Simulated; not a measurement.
# HoBrO4Bi2, a composed functional +U: a self-consistent calculation at fixed positions

Program: an electronic-structure code (development build), plane waves with its own PAW datasets. The cell is a known structure type with other elements put in, then strained and with its atoms displaced. It was generated, and needn't be a real material.

## Input

Lengths are in Å, energies in eV and positions fractional. Keys for the starting density, mixing and convergence are left out.

```yaml
crystal:
  lattice:
    - [3.95003, 0.008588, -0.010873]
    - [0.008588, 3.962483, -0.001014]
    - [-0.025097, -0.002341, 9.148283]
  atoms:
    - { symbol: Ho, position: [0.996071, 0.003932, 0.998328] }
    - { symbol: Br, position: [0.011779, 0.996495, 0.496858] }
    - { symbol: O, position: [0.509222, 0.002607, 0.847537] }
    - { symbol: O, position: [0.993842, 0.500831, 0.845798] }
    - { symbol: O, position: [0.493855, 0.993031, 0.151651] }
    - { symbol: O, position: [0.005024, 0.493214, 0.149149] }
    - { symbol: Bi, position: [0.499338, 0.490536, 0.718034] }
    - { symbol: Bi, position: [0.501254, 0.497957, 0.279106] }
kpoints:
  mp_grid: { grid: [5, 5, 2], shift: [0.5, 0.5, 0.5] }
magnetization:
  spin_polarized: false
scf:
  occupations: { method: gaussian, width: 0.0228 }
hamiltonian:
  pseudopotentials: { kind: paw }
  xc: { exchange: rpbe, correlation: none }
  hubbard:
    projectors: all-electron-ortho-atomic
    sites: [{ species: Ho, l: f, u_eff: 7.23 }]
basis:
  ecutwfc: 420
```

## Result

- Free energy: -40759.2776 eV per cell, -5094.9097 eV per atom (its zero depends on the PAW datasets)
- Energy extrapolated to zero smearing: -40759.2776 eV per cell
- Valence electrons: 82
- k-points at the start of the run: 25
- Spin: not polarised

Electrons near each atom are the smooth valence density's integral over a sphere (radii in Å: Ho 1.40, Br 1.40, O 0.95, Bi 1.40). The spheres may overlap, only waves up to 11 Å⁻¹ are summed, and the values aren't ionic charges.

| Atom | Electrons |
|---|---|
| Ho 1 | 18.74 |
| Br 2 | 6.12 |
| O 3 | 5.67 |
| O 4 | 5.67 |
| O 5 | 5.67 |
| O 6 | 5.67 |
| Bi 7 | 12.63 |
| Bi 8 | 12.63 |

Eigenvalues of the Hubbard occupation matrices (for one spin):

- Ho 1 4f: 0.01 0.05 1.00 1.00 1.00 1.00 1.00

Long-wave Fourier components of the smooth valence density, as its integral over the cell times exp(-iG·r), in electrons:

| h k l | d, Å | Re | Im |
|---|---|---|---|
| 0 0 1 | 9.148 | 21.6 | 0.15 |
| 0 0 2 | 4.574 | -5.72 | 0.05 |
| 0 1 0 | 3.962 | 0.29 | -1.06 |
| 1 0 0 | 3.950 | 0.27 | 0.24 |
| 0 1 -1 | 3.637 | 14.4 | -0.41 |
| 0 1 1 | 3.635 | 15.3 | -0.30 |
| 1 0 -1 | 3.634 | 15.5 | 0.53 |
| 1 0 1 | 3.619 | 14.3 | 0.92 |
| 0 0 3 | 3.049 | 1.67 | 0.00 |
| 1 0 -2 | 2.998 | 31.6 | -0.54 |
| 0 1 -2 | 2.996 | 30.8 | -0.47 |
| 0 1 2 | 2.994 | 30.6 | 0.99 |
| 1 0 2 | 2.982 | 29.9 | 0.61 |
| 1 1 0 | 2.804 | 12.5 | 0.14 |

This state isn't known to be the ground state.
